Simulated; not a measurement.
# PbN3Zr, r2SCAN with spin-orbit coupling: a self-consistent calculation at fixed positions

Program: an electronic-structure code (development build), plane waves with its own PAW datasets. The cell is a known structure type with other elements put in, at an estimated volume. It was generated, and needn't be a real material.

## Input

Lengths are in Å, energies in eV and positions fractional. Keys for the starting density, mixing and convergence are left out.

```yaml
crystal:
  lattice:
    - [2.977711, 2.98125, 0.0]
    - [2.977711, -2.98125, 0.0]
    - [0.0, 0.0, -4.179917]
  atoms:
    - { symbol: Pb, position: [0.0, 0.0, 0.0] }
    - { symbol: "N", position: [0.482, 0.038, 0.5] }
    - { symbol: "N", position: [0.962, 0.518, 0.5] }
    - { symbol: "N", position: [0.48, 0.52, 0.0] }
    - { symbol: Zr, position: [0.469, 0.531, 0.5] }
kpoints:
  mp_grid: { grid: [4, 4, 4], shift: [0.0, 0.0, 0.5] }
magnetization:
  noncollinear: true
  spin_orbit: true
scf:
  occupations: { method: fermi_dirac }
hamiltonian:
  pseudopotentials: { kind: paw_fr }
  xc: r2scan
basis:
  ecutwfc: 500
```

## Result

- Free energy: -17229.4609 eV per cell, -3445.8922 eV per atom (its zero depends on the PAW datasets)
- Energy extrapolated to zero smearing: -17229.3519 eV per cell
- Valence electrons: 41
- k-points at the start of the run: 14
- Spin: spinor wavefunctions, with every site's spin moment under 0.01 μB

Electrons near each atom are the smooth valence density's integral over a sphere (radii in Å: Pb 1.40, N 1.02, Zr 1.40). The spheres may overlap, only waves up to 11 Å⁻¹ are summed, and the values aren't ionic charges.

| Atom | Electrons |
|---|---|
| Pb 1 | 11.77 |
| N 2 | 4.69 |
| N 3 | 4.69 |
| N 4 | 4.73 |
| Zr 5 | 10.70 |

Long-wave Fourier components of the smooth valence density, as its integral over the cell times exp(-iG·r), in electrons:

| h k l | d, Å | Re | Im |
|---|---|---|---|
| 0 1 0 | 4.214 | -2.37 | 1.55 |
| 1 0 0 | 4.214 | -2.37 | -1.55 |
| 0 0 1 | 4.180 | -2.42 | 0.00 |
| 1 -1 0 | 2.981 | 9.77 | 0.75 |
| 1 1 0 | 2.978 | 9.94 | 0.00 |
| 0 1 1 | 2.967 | 9.80 | -0.29 |
| 0 1 -1 | 2.967 | 9.80 | -0.29 |
| 1 0 1 | 2.967 | 9.80 | 0.29 |
| 1 0 -1 | 2.967 | 9.80 | 0.29 |
| 1 -1 1 | 2.427 | 9.43 | 0.88 |
| 1 -1 -1 | 2.427 | 9.43 | 0.88 |
| 1 1 1 | 2.425 | 9.48 | 0.00 |
| 1 1 -1 | 2.425 | 9.48 | 0.00 |
| 0 2 0 | 2.107 | 14.3 | -3.44 |

A later search on this cell and these settings reached a state 117 meV per atom lower, so the state above isn't the ground state.
